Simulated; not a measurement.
# La2Cd2S4O2, a composed functional: a self-consistent calculation at fixed positions

Program: an electronic-structure code (development build), plane waves with its own PAW datasets. The cell is a known structure type with other elements put in, at an estimated volume. It was generated, and needn't be a real material.

## Input

Lengths are in Å, energies in eV and positions fractional. Keys for the starting density, mixing and convergence are left out.

```yaml
crystal:
  lattice:
    - [4.114714, 0.0, 0.0]
    - [0.0, 4.099129, 0.0]
    - [0.0, 0.0, 12.786884]
  atoms:
    - { symbol: La, position: [0.25, 0.25, 0.09806] }
    - { symbol: La, position: [0.75, 0.75, 0.90194] }
    - { symbol: Cd, position: [0.25, 0.25, 0.60783] }
    - { symbol: Cd, position: [0.75, 0.75, 0.39217] }
    - { symbol: S, position: [0.25, 0.25, 0.4116] }
    - { symbol: S, position: [0.75, 0.75, 0.5884] }
    - { symbol: S, position: [0.25, 0.25, 0.7909] }
    - { symbol: S, position: [0.75, 0.75, 0.2091] }
    - { symbol: O, position: [0.75, 0.25, 0.0] }
    - { symbol: O, position: [0.25, 0.75, 0.0] }
kpoints:
  mp_grid: { grid: [5, 5, 2], shift: [0.5, 0.5, 0.0] }
magnetization:
  spin_polarized: false
scf:
  occupations: { method: fermi_dirac, width: 0.0145 }
  lower_state_search: "off"
hamiltonian:
  pseudopotentials: { kind: paw }
  xc: { exchange: r2scan, correlation: pbe }
basis:
  ecutwfc: 500
```

## Result

- Free energy: -33837.7103 eV per cell, -3383.7710 eV per atom (its zero depends on the PAW datasets)
- Energy extrapolated to zero smearing: -33837.7083 eV per cell
- Valence electrons: 98
- k-points at the start of the run: 18
- Spin: not polarised

Electrons near each atom are the smooth valence density's integral over a sphere (radii in Å: La 1.40, Cd 1.40, S 1.32, O 0.95). The spheres may overlap, only waves up to 11 Å⁻¹ are summed, and the values aren't ionic charges.

| Atom | Electrons |
|---|---|
| La 1 | 8.17 |
| La 2 | 8.17 |
| Cd 3 | 18.69 |
| Cd 4 | 18.69 |
| S 5 | 5.19 |
| S 6 | 5.19 |
| S 7 | 5.34 |
| S 8 | 5.34 |
| O 9 | 5.73 |
| O 10 | 5.73 |

Long-wave Fourier components of the smooth valence density, as its integral over the cell times exp(-iG·r), in electrons:

| h k l | d, Å | Re | Im |
|---|---|---|---|
| 0 0 1 | 12.787 | -8.51 | 0.00 |
| 0 0 2 | 6.393 | 20.4 | 0.00 |
| 0 0 3 | 4.262 | 16.6 | 0.00 |
| 1 0 1 | 3.917 | 16.2 | 0.00 |
| 1 0 -1 | 3.917 | -16.2 | 0.00 |
| 0 1 1 | 3.904 | 16.2 | 0.00 |
| 0 1 -1 | 3.904 | -16.2 | 0.00 |
| 1 0 2 | 3.460 | -28.8 | 0.00 |
| 1 0 -2 | 3.460 | 28.8 | 0.00 |
| 0 1 2 | 3.451 | -28.8 | 0.00 |
| 0 1 -2 | 3.451 | 28.8 | 0.00 |
| 0 0 4 | 3.197 | -23.1 | 0.00 |
| 1 0 3 | 2.960 | 7.38 | 0.00 |
| 1 0 -3 | 2.960 | -7.38 | 0.00 |

This state isn't known to be the ground state.
